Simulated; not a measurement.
# SLa, PBE0: a self-consistent calculation at fixed positions

Program: an electronic-structure code (development build), plane waves with its own PAW datasets. The cell matches entry 1538732 of the Crystallography Open Database, at 1.059 times its volume per atom.

## Input

Lengths are in Å, energies in eV and positions fractional. Keys for the starting density, mixing and convergence are left out.

```yaml
crystal:
  lattice:
    - [0.0, 2.949426, 2.949426]
    - [2.949426, 0.0, 2.949426]
    - [2.949426, 2.949426, 0.0]
  atoms:
    - { symbol: S, position: [0.5, 0.5, 0.5] }
    - { symbol: La, position: [0.0, 0.0, 0.0] }
kpoints:
  mp_grid: { grid: [3, 3, 3], shift: [0, 0, 0] }
magnetization:
  spin_polarized: false
scf:
  occupations: { method: fermi_dirac }
hamiltonian:
  pseudopotentials: { kind: paw }
  xc: pbe0
basis:
  ecutwfc: 420
```

## Result

The hybrid ran on the mesh above. Its free energy and density were then corrected to a 5×5×5 mesh, by adding the change that a PBE run showed between the two meshes.

- Free energy: -7160.7320 eV per cell, -3580.3660 eV per atom (its zero depends on the PAW datasets)
- Valence electrons: 17
- k-points at the start of the run: 4
- Spin: not polarised

Electrons near each atom are the smooth valence density's integral over a sphere (radii in Å: S 1.32, La 1.40). The spheres may overlap, only waves up to 11 Å⁻¹ are summed, and the values aren't ionic charges.

| Atom | Electrons |
|---|---|
| S 1 | 5.45 |
| La 2 | 8.17 |

Long-wave Fourier components of the smooth valence density, as its integral over the cell times exp(-iG·r), in electrons:

| h k l | d, Å | Re | Im |
|---|---|---|---|
| 0 0 1 | 3.406 | 1.59 | 0.00 |
| 0 1 0 | 3.406 | 1.59 | 0.00 |
| 1 0 0 | 3.406 | 1.59 | 0.00 |
| 1 1 1 | 3.406 | 1.59 | 0.00 |
| 0 1 1 | 2.949 | 6.41 | 0.00 |
| 1 0 1 | 2.949 | 6.41 | 0.00 |
| 1 1 0 | 2.949 | 6.41 | 0.00 |
| 0 1 -1 | 2.086 | 2.58 | 0.00 |
| 1 0 -1 | 2.086 | 2.58 | 0.00 |
| 1 1 2 | 2.086 | 2.58 | 0.00 |
| 1 2 1 | 2.086 | 2.58 | 0.00 |
| 1 -1 0 | 2.086 | 2.58 | 0.00 |
| 2 1 1 | 2.086 | 2.58 | 0.00 |
| 0 1 2 | 1.779 | 0.47 | 0.00 |

A later search on this cell and these settings reached a state 13 meV per atom lower, so the state above isn't the ground state.
